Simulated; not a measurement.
# In4Ge8Pr8, RPBE: a self-consistent calculation at fixed positions

Program: an electronic-structure code (development build), plane waves with its own PAW datasets. The cell is a slab in vacuum. It was generated, and needn't be a real material.

## Input

Lengths are in Å, energies in eV and positions fractional. Keys for the starting density, mixing and convergence are left out.

```yaml
crystal:
  lattice:
    - [7.51231, 0.0, 0.0]
    - [-0.067325, 4.423282, 0.0]
    - [0.0, 0.0, 26.426962]
  atoms:
    - { symbol: In, position: [0.995704, 0.989536, 0.164037] }
    - { symbol: In, position: [0.988447, 0.892565, 0.445006] }
    - { symbol: In, position: [0.507224, 0.002057, 0.016669] }
    - { symbol: In, position: [0.50887, 0.98643, 0.303111] }
    - { symbol: Ge, position: [0.856408, 0.930649, 0.262797] }
    - { symbol: Ge, position: [0.84776, 0.935633, 0.555915] }
    - { symbol: Ge, position: [0.400777, 0.017816, 0.191322] }
    - { symbol: Ge, position: [0.358605, 0.987783, 0.483166] }
    - { symbol: Ge, position: [0.10261, 0.95302, 0.051224] }
    - { symbol: Ge, position: [0.090682, 0.937972, 0.33532] }
    - { symbol: Ge, position: [0.605182, 0.889582, 0.131129] }
    - { symbol: Ge, position: [0.581742, 0.975146, 0.41405] }
    - { symbol: Pr, position: [0.650853, 0.495556, 0.215244] }
    - { symbol: Pr, position: [0.657063, 0.471248, 0.489542] }
    - { symbol: Pr, position: [0.163264, 0.46413, 0.256646] }
    - { symbol: Pr, position: [0.160011, 0.497969, 0.533189] }
    - { symbol: Pr, position: [0.305199, 0.492767, 0.104274] }
    - { symbol: Pr, position: [0.308767, 0.423507, 0.392972] }
    - { symbol: Pr, position: [0.814743, 0.51313, 0.057412] }
    - { symbol: Pr, position: [0.763139, 0.443155, 0.345298] }
kpoints:
  mp_grid: { grid: [3, 4, 1], shift: [0.5, 0.5, 0.0] }
magnetization:
  spin_polarized: false
scf:
  occupations: { method: fermi_dirac }
  lower_state_search: "off"
hamiltonian:
  pseudopotentials: { kind: paw }
  xc: rpbe
basis:
  ecutwfc: 420
```

## Result

- Free energy: -112390.7561 eV per cell, -5619.5378 eV per atom (its zero depends on the PAW datasets)
- Energy extrapolated to zero smearing: -112388.9241 eV per cell
- Valence electrons: 268
- k-points at the start of the run: 6
- Spin: not polarised

Electrons near each atom are the smooth valence density's integral over a sphere (radii in Å: In 1.40, Ge 1.40, Pr 1.40). The spheres may overlap, only waves up to 11 Å⁻¹ are summed, and the values aren't ionic charges.

| Atom | Electrons |
|---|---|
| In 1 | 11.39 |
| In 2 | 11.42 |
| In 3 | 11.35 |
| In 4 | 11.53 |
| Ge 5 | 13.08 |
| Ge 6 | 12.70 |
| Ge 7 | 13.11 |
| Ge 8 | 13.05 |
| Ge 9 | 12.87 |
| Ge 10 | 12.96 |
| Ge 11 | 13.11 |
| Ge 12 | 13.08 |
| Pr 13 | 10.53 |
| Pr 14 | 10.42 |
| Pr 15 | 10.41 |
| Pr 16 | 10.41 |
| Pr 17 | 10.41 |
| Pr 18 | 10.45 |
| Pr 19 | 10.37 |
| Pr 20 | 10.46 |

Long-wave Fourier components of the smooth valence density, as its integral over the cell times exp(-iG·r), in electrons:

| h k l | d, Å | Re | Im |
|---|---|---|---|
| 0 0 1 | 26.427 | -34.5 | -141 |
| 0 0 2 | 13.213 | 26.9 | -12.7 |
| 0 0 3 | 8.809 | -22.6 | -23.7 |
| 1 0 0 | 7.511 | -6.80 | 5.06 |
| 1 0 1 | 7.225 | -4.81 | 6.29 |
| 1 0 -1 | 7.225 | -8.60 | -11.5 |
| 0 0 4 | 6.607 | 22.5 | -21.3 |
| 1 0 2 | 6.530 | -0.20 | -10.1 |
| 1 0 -2 | 6.530 | -3.81 | -1.28 |
| 1 0 3 | 5.716 | -1.84 | 17.9 |
| 1 0 -3 | 5.716 | 21.2 | -12.2 |
| 0 0 5 | 5.285 | -9.60 | -8.79 |
| 1 0 4 | 4.961 | 6.49 | -29.4 |
| 1 0 -4 | 4.961 | -1.92 | 32.3 |

This state isn't known to be the ground state.
